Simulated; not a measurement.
# Cr2As2, PBE: a self-consistent calculation at fixed positions

Program: an electronic-structure code (development build), plane waves with its own PAW datasets. The cell is a known structure type with other elements put in, at an estimated volume. It was generated, and needn't be a real material.

## Input

Lengths are in Å, energies in eV and positions fractional. Keys for the starting density, mixing and convergence are left out.

```yaml
crystal:
  lattice:
    - [5.20485345, 2.60242672, 2.60242672]
    - [2.60242672, 5.20485345, 2.60242672]
    - [2.60242672, 2.60242672, 5.20485345]
  atoms:
    - { symbol: Cr, position: [0.0, 0.0, 0.0], spin: -0.22 }
    - { symbol: Cr, position: [0.5, 0.5, 0.5], spin: -0.22 }
    - { symbol: As, position: [0.25, 0.25, 0.25] }
    - { symbol: As, position: [0.75, 0.75, 0.75] }
kpoints:
  mp_grid: { grid: [6, 6, 6], shift: [0.0, 0.0, 0.0] }
magnetization:
  spin_polarized: true
scf:
  occupations: { method: fermi_dirac, width: 0.011 }
hamiltonian:
  pseudopotentials: { kind: paw }
  xc: pbe
basis:
  ecutwfc: 420
```

## Result

- Free energy: -16467.7365 eV per cell, -4116.9341 eV per atom (its zero depends on the PAW datasets)
- Valence electrons: 58
- Spin: collinear
- Total spin moment of the cell: about -5.9 μB

Electrons near each atom are the smooth valence density's integral over a sphere (radii in Å: Cr 1.40, As 1.40). The spheres may overlap, only waves up to 11 Å⁻¹ are summed, and the values aren't ionic charges. The spin moments are the program's own, from other spheres that don't overlap.

| Atom | Electrons | Spin moment, μB |
|---|---|---|
| Cr 1 | 13.16 | -2.92 |
| Cr 2 | 13.16 | -2.92 |
| As 3 | 14.23 | 0.18 |
| As 4 | 14.23 | 0.18 |

Long-wave Fourier components of the smooth valence density, as the integral over the cell of the density times exp(-iG·r), in electrons:

| h k l | d, Å | Re | Im |
|---|---|---|---|
| 1 0 1 | 3.005 | -1.40 | 0.00 |
| 0 1 1 | 3.005 | -1.40 | 0.00 |
| 1 1 0 | 3.005 | -1.40 | 0.00 |
| 2 2 2 | 3.005 | -1.41 | 0.00 |
| 2 1 1 | 2.602 | 35.0 | 0.00 |
| 1 2 1 | 2.602 | 35.0 | 0.00 |
| 1 1 2 | 2.602 | 35.0 | 0.00 |
| 1 -1 0 | 1.840 | 25.2 | 0.00 |
| 0 1 -1 | 1.840 | 25.2 | 0.00 |
| 1 0 -1 | 1.840 | 25.2 | 0.00 |
| 3 3 2 | 1.840 | 25.2 | 0.00 |
| 2 3 3 | 1.840 | 25.2 | 0.00 |
| 3 2 3 | 1.840 | 25.2 | 0.00 |
| 0 0 2 | 1.569 | -0.99 | 0.00 |

This state isn't known to be the ground state.
